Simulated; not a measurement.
# Mn4Sb4, a composed functional: a self-consistent calculation at fixed positions

Program: an electronic-structure code (development build), plane waves with its own PAW datasets. The cell is a known structure type with other elements put in, at an estimated volume. It was generated, and needn't be a real material.

## Input

Lengths are in Å, energies in eV and positions fractional. Keys for the starting density, mixing and convergence are left out.

```yaml
crystal:
  lattice:
    - [6.443834, 0.0, 0.0]
    - [0.0, 5.727974, 0.0]
    - [0.0, 0.0, 3.45599]
  atoms:
    - { symbol: Mn, position: [0.2, 0.005, 0.25] }
    - { symbol: Mn, position: [0.8, 0.995, 0.75] }
    - { symbol: Mn, position: [0.7, 0.495, 0.75] }
    - { symbol: Mn, position: [0.3, 0.505, 0.25] }
    - { symbol: Sb, position: [0.57, 0.19, 0.25] }
    - { symbol: Sb, position: [0.43, 0.81, 0.75] }
    - { symbol: Sb, position: [0.07, 0.31, 0.75] }
    - { symbol: Sb, position: [0.93, 0.69, 0.25] }
kpoints:
  mp_grid: { grid: [3, 3, 5], shift: [0.5, 0.0, 0.5] }
magnetization:
  spin_polarized: false
scf:
  occupations: { method: gaussian, width: 0.0258 }
  lower_state_search: "off"
hamiltonian:
  pseudopotentials: { kind: paw }
  xc: { exchange: { b88: 0.75, slater: 0.25 }, correlation: lda }
basis:
  ecutwfc: 420
```

## Result

- Free energy: -41658.7143 eV per cell, -5207.3393 eV per atom (its zero depends on the PAW datasets)
- Energy extrapolated to zero smearing: -41658.7112 eV per cell
- Valence electrons: 120
- k-points at the start of the run: 12
- Spin: not polarised

Electrons near each atom are the smooth valence density's integral over a sphere (radii in Å: Mn 1.40, Sb 1.40). The spheres may overlap, only waves up to 11 Å⁻¹ are summed, and the values aren't ionic charges.

| Atom | Electrons |
|---|---|
| Mn 1 | 14.96 |
| Mn 2 | 14.96 |
| Mn 3 | 14.96 |
| Mn 4 | 14.96 |
| Sb 5 | 13.56 |
| Sb 6 | 13.56 |
| Sb 7 | 13.56 |
| Sb 8 | 13.56 |

Long-wave Fourier components of the smooth valence density, as its integral over the cell times exp(-iG·r), in electrons:

| h k l | d, Å | Re | Im |
|---|---|---|---|
| 1 1 0 | 4.281 | 0.36 | 0.00 |
| 1 -1 0 | 4.281 | 0.36 | 0.00 |
| 2 0 0 | 3.222 | -11.5 | 0.00 |
| 1 0 1 | 3.046 | -25.0 | 0.00 |
| 1 0 -1 | 3.046 | 25.0 | 0.00 |
| 0 2 0 | 2.864 | 15.7 | 0.00 |
| 2 1 0 | 2.808 | -24.8 | 0.00 |
| 2 -1 0 | 2.808 | 24.8 | 0.00 |
| 1 1 1 | 2.689 | 26.9 | 0.00 |
| 1 1 -1 | 2.689 | -26.9 | 0.00 |
| 1 -1 1 | 2.689 | -26.9 | 0.00 |
| 1 -1 -1 | 2.689 | 26.9 | 0.00 |
| 1 2 0 | 2.617 | 6.97 | 0.00 |
| 1 -2 0 | 2.617 | -6.97 | 0.00 |

This state isn't known to be the ground state.
